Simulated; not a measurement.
# CuAgO2, r2SCAN with spin-orbit coupling: a self-consistent calculation at fixed positions

Program: an electronic-structure code (development build), plane waves with its own PAW datasets. The cell is a known structure type with other elements put in, at an estimated volume. It was generated, and needn't be a real material.

## Input

Lengths are in Å, energies in eV and positions fractional. Keys for the starting density, mixing and convergence are left out.

```yaml
crystal:
  lattice:
    - [2.966167, 0.0, 0.0]
    - [-1.483083, 2.568777, 0.0]
    - [0.0, -1.712515, 6.179931]
  atoms:
    - { symbol: Cu, position: [0.5, 0.0, 0.5], spin: 1, spin_axis: [0.0, -0.26705, 0.96368] }
    - { symbol: Ag, position: [0.0, 0.0, 0.0] }
    - { symbol: O, position: [0.1155, 0.231, 0.3465] }
    - { symbol: O, position: [0.8845, 0.769, 0.6535] }
kpoints:
  mp_grid: { grid: [7, 7, 3], shift: [0.0, 0.0, 0.5] }
magnetization:
  noncollinear: true
  spin_orbit: true
scf:
  occupations: { method: methfessel_paxton, width: 0.1424 }
hamiltonian:
  pseudopotentials: { kind: paw_fr }
  xc: r2scan
basis:
  ecutwfc: 500
```

## Result

- Free energy: -15359.6639 eV per cell, -3839.9160 eV per atom (its zero depends on the PAW datasets)
- Energy extrapolated to zero smearing: -15359.6643 eV per cell
- Valence electrons: 50
- k-points at the start of the run: 44
- Spin: spinor wavefunctions
- Total spin moment of the cell: about (0.0, -0.5, 1.9) μB

Electrons near each atom are the smooth valence density's integral over a sphere (radii in Å: Cu 1.40, Ag 1.40, O 0.95). The spheres may overlap, only waves up to 11 Å⁻¹ are summed, and the values aren't ionic charges. The spin moments are the program's own, under a smooth weight round each atom that overlaps its neighbours', so an atom can show some of a neighbour's spin and they needn't add up to the total.

| Atom | Electrons | Spin moment (x, y, z), μB |
|---|---|---|
| Cu 1 | 19.43 | 0.00, -0.29, 1.04 |
| Ag 2 | 18.02 | 0.00, -0.02, 0.07 |
| O 3 | 5.67 | 0.00, -0.14, 0.53 |
| O 4 | 5.67 | 0.00, -0.14, 0.53 |

Long-wave Fourier components of the smooth valence density, as the integral over the cell of the density times exp(-iG·r), in electrons:

| h k l | d, Å | Re | Im |
|---|---|---|---|
| 0 0 1 | 6.180 | -6.94 | 0.00 |
| 0 0 2 | 3.090 | 24.2 | 0.00 |
| 0 1 -1 | 2.545 | 3.65 | 0.00 |
| 1 0 0 | 2.545 | 3.65 | 0.00 |
| 1 -1 0 | 2.545 | 3.65 | 0.00 |
| 0 1 0 | 2.475 | 24.7 | 0.00 |
| 1 0 -1 | 2.475 | 24.7 | 0.00 |
| 1 -1 1 | 2.475 | 24.7 | 0.00 |
| 1 0 1 | 2.247 | 15.3 | 0.00 |
| 1 -1 -1 | 2.247 | 15.3 | 0.00 |
| 0 1 -2 | 2.247 | 15.3 | 0.00 |
| 0 1 1 | 2.112 | -8.45 | 0.00 |
| 1 0 -2 | 2.112 | -8.45 | 0.00 |
| 1 -1 2 | 2.112 | -8.45 | 0.00 |

This state isn't known to be the ground state.
